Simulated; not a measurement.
# Ca3V2O8, PBE: a self-consistent calculation at fixed positions

Program: an electronic-structure code (development build), plane waves with its own PAW datasets. The cell is disordered. It was generated, and needn't be a real material.

## Input

Lengths are in Å, energies in eV and positions fractional. Keys for the starting density, mixing and convergence are left out.

```yaml
crystal:
  lattice:
    - [5.571626, -0.037532, 0.197574]
    - [0.195475, 5.414031, 0.696564]
    - [-0.529283, 0.124165, 5.665639]
  atoms:
    - { symbol: Ca, position: [0.406122, 0.887837, 0.057517] }
    - { symbol: Ca, position: [0.460042, 0.096819, 0.530535] }
    - { symbol: Ca, position: [0.680052, 0.371384, 0.922214] }
    - { symbol: V, position: [0.12764, 0.458927, 0.241461] }
    - { symbol: V, position: [0.904183, 0.80521, 0.487174] }
    - { symbol: O, position: [0.608795, 0.487662, 0.310691] }
    - { symbol: O, position: [0.800309, 0.702351, 0.124902] }
    - { symbol: O, position: [0.177457, 0.401391, 0.719578] }
    - { symbol: O, position: [0.395266, 0.61491, 0.494369] }
    - { symbol: O, position: [0.082858, 0.70741, 0.855573] }
    - { symbol: O, position: [0.098243, 0.026229, 0.742527] }
    - { symbol: O, position: [0.092865, 0.209248, 0.962368] }
    - { symbol: O, position: [0.941177, 0.97288, 0.101964] }
kpoints:
  mp_grid: { grid: [3, 4, 3], shift: [0.5, 0.0, 0.5] }
magnetization:
  spin_polarized: false
scf:
  occupations: { method: fermi_dirac }
  lower_state_search: "off"
hamiltonian:
  pseudopotentials: { kind: paw }
  xc: pbe
basis:
  ecutwfc: 420
```

## Result

- Free energy: -15795.2954 eV per cell, -1215.0227 eV per atom (its zero depends on the PAW datasets)
- Energy extrapolated to zero smearing: -15795.0685 eV per cell
- Valence electrons: 104
- k-points at the start of the run: 19
- Spin: not polarised

Electrons near each atom are the smooth valence density's integral over a sphere (radii in Å: Ca 1.40, V 1.40, O 0.95). The spheres may overlap, only waves up to 11 Å⁻¹ are summed, and the values aren't ionic charges.

| Atom | Electrons |
|---|---|
| Ca 1 | 8.63 |
| Ca 2 | 8.61 |
| Ca 3 | 8.50 |
| V 4 | 11.85 |
| V 5 | 11.80 |
| O 6 | 5.48 |
| O 7 | 5.56 |
| O 8 | 5.41 |
| O 9 | 5.44 |
| O 10 | 5.47 |
| O 11 | 5.50 |
| O 12 | 5.58 |
| O 13 | 5.53 |

Long-wave Fourier components of the smooth valence density, as its integral over the cell times exp(-iG·r), in electrons:

| h k l | d, Å | Re | Im |
|---|---|---|---|
| 0 0 1 | 5.620 | 4.29 | -5.60 |
| 1 0 0 | 5.561 | 13.5 | -7.53 |
| 0 1 0 | 5.399 | -4.73 | 7.73 |
| 0 1 1 | 4.217 | 8.45 | 3.51 |
| 1 0 -1 | 4.084 | 0.60 | -1.24 |
| 1 1 0 | 3.959 | -5.33 | 6.60 |
| 1 0 1 | 3.833 | 14.2 | 3.75 |
| 1 -1 0 | 3.794 | 8.49 | -5.55 |
| 0 1 -1 | 3.635 | -6.17 | -14.6 |
| 1 -1 -1 | 3.383 | -12.3 | 2.68 |
| 1 1 1 | 3.337 | 5.89 | -9.21 |
| 1 1 -1 | 3.144 | 3.21 | -22.1 |
| 1 -1 1 | 2.950 | 0.26 | -0.05 |
| 0 0 2 | 2.810 | 8.94 | -1.79 |

This state isn't known to be the ground state.
